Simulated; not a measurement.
# SeY, PBE0 with spin-orbit coupling: a self-consistent calculation at fixed positions

Program: an electronic-structure code (development build), plane waves with its own PAW datasets. The cell is strained, with displaced atoms. It was generated, and needn't be a real material.

## Input

Lengths are in Å, energies in eV and positions fractional. Keys for the starting density, mixing and convergence are left out.

```yaml
crystal:
  lattice:
    - [0.011653, 2.757567, 2.735165]
    - [2.846419, -0.052186, 2.799004]
    - [2.816909, 2.791895, -0.022676]
  atoms:
    - { symbol: Se, position: [0.944044, 0.970028, 0.0035] }
    - { symbol: "Y", position: [0.529522, 0.5116, 0.485884] }
kpoints:
  mp_grid: { grid: [3, 3, 3], shift: [0, 0, 0] }
magnetization:
  noncollinear: true
  spin_orbit: true
scf:
  occupations: { method: fermi_dirac }
hamiltonian:
  pseudopotentials: { kind: paw_fr }
  xc: pbe0
basis:
  ecutwfc: 420
```

## Result

The hybrid ran on the mesh above. Its free energy and density were then corrected to a 6×6×6 mesh, by adding the change that a PBE run showed between the two meshes.

- Free energy: -9322.5584 eV per cell, -4661.2792 eV per atom (its zero depends on the PAW datasets)
- Valence electrons: 27
- k-points at the start of the run: 14
- Spin: spinor wavefunctions, with every site's spin moment under 0.01 μB

Electrons near each atom are the smooth valence density's integral over a sphere (radii in Å: Se 1.40, Y 1.40). The spheres may overlap, only waves up to 11 Å⁻¹ are summed, and the values aren't ionic charges.

| Atom | Electrons |
|---|---|
| Se 1 | 15.40 |
| Y 2 | 9.10 |

Long-wave Fourier components of the smooth valence density, as its integral over the cell times exp(-iG·r), in electrons:

| h k l | d, Å | Re | Im |
|---|---|---|---|
| 0 1 0 | 3.291 | 5.61 | 2.62 |
| 0 0 1 | 3.245 | 5.80 | -0.77 |
| 1 1 1 | 3.210 | 4.30 | 6.65 |
| 1 0 0 | 3.192 | 5.13 | 5.00 |
| 0 1 1 | 2.826 | 15.3 | 1.81 |
| 1 0 1 | 2.800 | 14.6 | 2.89 |
| 1 1 0 | 2.777 | 13.5 | 4.09 |
| 0 1 -1 | 2.003 | 10.3 | 1.19 |
| 1 2 1 | 1.995 | 8.61 | 4.39 |
| 1 -1 0 | 1.995 | 10.5 | 0.95 |
| 1 1 2 | 1.983 | 9.58 | 3.46 |
| 1 0 -1 | 1.966 | 9.72 | 2.07 |
| 2 1 1 | 1.942 | 7.36 | 4.88 |
| 0 2 1 | 1.714 | 4.17 | 2.40 |

This state isn't known to be the ground state.
